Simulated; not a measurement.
# TaYbSe2, PBE: a self-consistent calculation at fixed positions

Program: an electronic-structure code (development build), plane waves with its own PAW datasets. The cell is a known structure type with other elements put in, then strained and with its atoms displaced. It was generated, and needn't be a real material.

## Input

Lengths are in Å, energies in eV and positions fractional. Keys for the starting density, mixing and convergence are left out.

```yaml
crystal:
  lattice:
    - [3.884019, 0.047554, -0.021887]
    - [-1.900827, 3.185306, 0.015272]
    - [-0.067621, -2.130212, 6.569096]
  atoms:
    - { symbol: Ta, position: [3.4e-05, 0.012076, 0.001445] }
    - { symbol: Yb, position: [0.491861, 0.995559, 0.523887] }
    - { symbol: Se, position: [0.221273, 0.450958, 0.692593] }
    - { symbol: Se, position: [0.748406, 0.499425, 0.302053] }
kpoints:
  mp_grid: { grid: [5, 6, 3], shift: [0.0, 0.5, 0.0] }
magnetization:
  spin_polarized: false
scf:
  occupations: { method: fermi_dirac }
  lower_state_search: "off"
hamiltonian:
  pseudopotentials: { kind: paw }
  xc: pbe
basis:
  ecutwfc: 420
```

## Result

- Free energy: -34665.8467 eV per cell, -8666.4617 eV per atom (its zero depends on the PAW datasets)
- Energy extrapolated to zero smearing: -34665.8059 eV per cell
- Valence electrons: 69
- k-points at the start of the run: 45
- Spin: not polarised

Electrons near each atom are the smooth valence density's integral over a sphere (radii in Å: Ta 1.40, Yb 1.40, Se 1.40). The spheres may overlap, only waves up to 11 Å⁻¹ are summed, and the values aren't ionic charges.

| Atom | Electrons |
|---|---|
| Ta 1 | 10.73 |
| Yb 2 | 22.71 |
| Se 3 | 15.49 |
| Se 4 | 15.27 |

Long-wave Fourier components of the smooth valence density, as its integral over the cell times exp(-iG·r), in electrons:

| h k l | d, Å | Re | Im |
|---|---|---|---|
| 0 0 1 | 6.572 | -20.4 | 3.00 |
| 1 0 0 | 3.307 | -8.25 | -0.72 |
| 0 0 2 | 3.286 | 6.03 | -5.90 |
| 1 -1 0 | 3.247 | -8.71 | 0.05 |
| 1 0 -1 | 3.188 | 1.82 | 1.76 |
| 0 1 -1 | 3.165 | -5.66 | -2.88 |
| 1 -1 1 | 3.106 | 1.95 | -0.74 |
| 0 1 0 | 3.054 | 1.66 | -3.46 |
| 1 0 1 | 2.765 | 40.0 | 0.49 |
| 1 -1 -1 | 2.748 | 39.8 | 1.73 |
| 0 1 -2 | 2.685 | 37.2 | 6.71 |
| 1 0 -2 | 2.568 | 2.48 | -4.34 |
| 1 -1 2 | 2.510 | 2.27 | 3.99 |
| 0 1 1 | 2.492 | -0.40 | 2.89 |

This state isn't known to be the ground state.
